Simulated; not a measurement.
# Br8Pb4, PBE: a self-consistent calculation at fixed positions

Program: an electronic-structure code (development build), plane waves with its own PAW datasets. The cell is strained, with displaced atoms. It was generated, and needn't be a real material.

## Input

Lengths are in Å, energies in eV and positions fractional. Keys for the starting density, mixing and convergence are left out.

```yaml
crystal:
  lattice:
    - [8.155573, 0.029187, 0.133196]
    - [0.03455, 9.717755, 0.037316]
    - [0.078207, 0.018509, 4.860775]
  atoms:
    - { symbol: Br, position: [0.840029, 0.040564, 0.153573] }
    - { symbol: Br, position: [0.137108, 0.914552, 0.747466] }
    - { symbol: Br, position: [0.326565, 0.42952, 0.185346] }
    - { symbol: Br, position: [0.64551, 0.57764, 0.749933] }
    - { symbol: Br, position: [0.497038, 0.87155, 0.257181] }
    - { symbol: Br, position: [0.523943, 0.147576, 0.777679] }
    - { symbol: Br, position: [0.921689, 0.672766, 0.194231] }
    - { symbol: Br, position: [0.005285, 0.318809, 0.847163] }
    - { symbol: Pb, position: [0.288925, 0.091151, 0.195442] }
    - { symbol: Pb, position: [0.727711, 0.933381, 0.744824] }
    - { symbol: Pb, position: [0.738692, 0.438708, 0.263091] }
    - { symbol: Pb, position: [0.227946, 0.565552, 0.819481] }
kpoints:
  mp_grid: { grid: [3, 2, 4], shift: [0.0, 0.0, 0.5] }
magnetization:
  spin_polarized: false
scf:
  occupations: { method: fermi_dirac }
  lower_state_search: "off"
hamiltonian:
  pseudopotentials: { kind: paw }
  xc: pbe
basis:
  ecutwfc: 420
```

## Result

- Free energy: -69898.7206 eV per cell, -5824.8934 eV per atom (its zero depends on the PAW datasets)
- Energy extrapolated to zero smearing: -69898.7205 eV per cell
- Valence electrons: 112
- k-points at the start of the run: 12
- Spin: not polarised

Electrons near each atom are the smooth valence density's integral over a sphere (radii in Å: Br 1.40, Pb 1.40). The spheres may overlap, only waves up to 11 Å⁻¹ are summed, and the values aren't ionic charges.

| Atom | Electrons |
|---|---|
| Br 1 | 6.22 |
| Br 2 | 6.03 |
| Br 3 | 6.25 |
| Br 4 | 6.09 |
| Br 5 | 6.11 |
| Br 6 | 6.15 |
| Br 7 | 6.06 |
| Br 8 | 6.04 |
| Pb 9 | 11.81 |
| Pb 10 | 11.99 |
| Pb 11 | 11.83 |
| Pb 12 | 11.95 |

Long-wave Fourier components of the smooth valence density, as the integral over the cell of the density times exp(-iG·r), in electrons:

| h k l | d, Å | Re | Im |
|---|---|---|---|
| 0 1 0 | 9.717 | 1.84 | -0.07 |
| 1 0 0 | 8.152 | -3.76 | 3.89 |
| 1 1 0 | 6.267 | -9.52 | 3.65 |
| 1 -1 0 | 6.224 | -0.58 | -0.47 |
| 0 0 1 | 4.859 | 16.8 | 0.40 |
| 0 2 0 | 4.859 | 31.1 | -0.45 |
| 0 1 1 | 4.359 | -10.7 | -1.28 |
| 0 1 -1 | 4.333 | 8.16 | -5.44 |
| 1 0 1 | 4.234 | 4.43 | -3.90 |
| 1 2 0 | 4.186 | -20.6 | 4.48 |
| 1 -2 0 | 4.161 | 11.5 | 1.25 |
| 1 0 -1 | 4.115 | 3.09 | -9.70 |
| 2 0 0 | 4.076 | -26.9 | -0.99 |
| 1 1 1 | 3.896 | -22.0 | 9.03 |

This state isn't known to be the ground state.
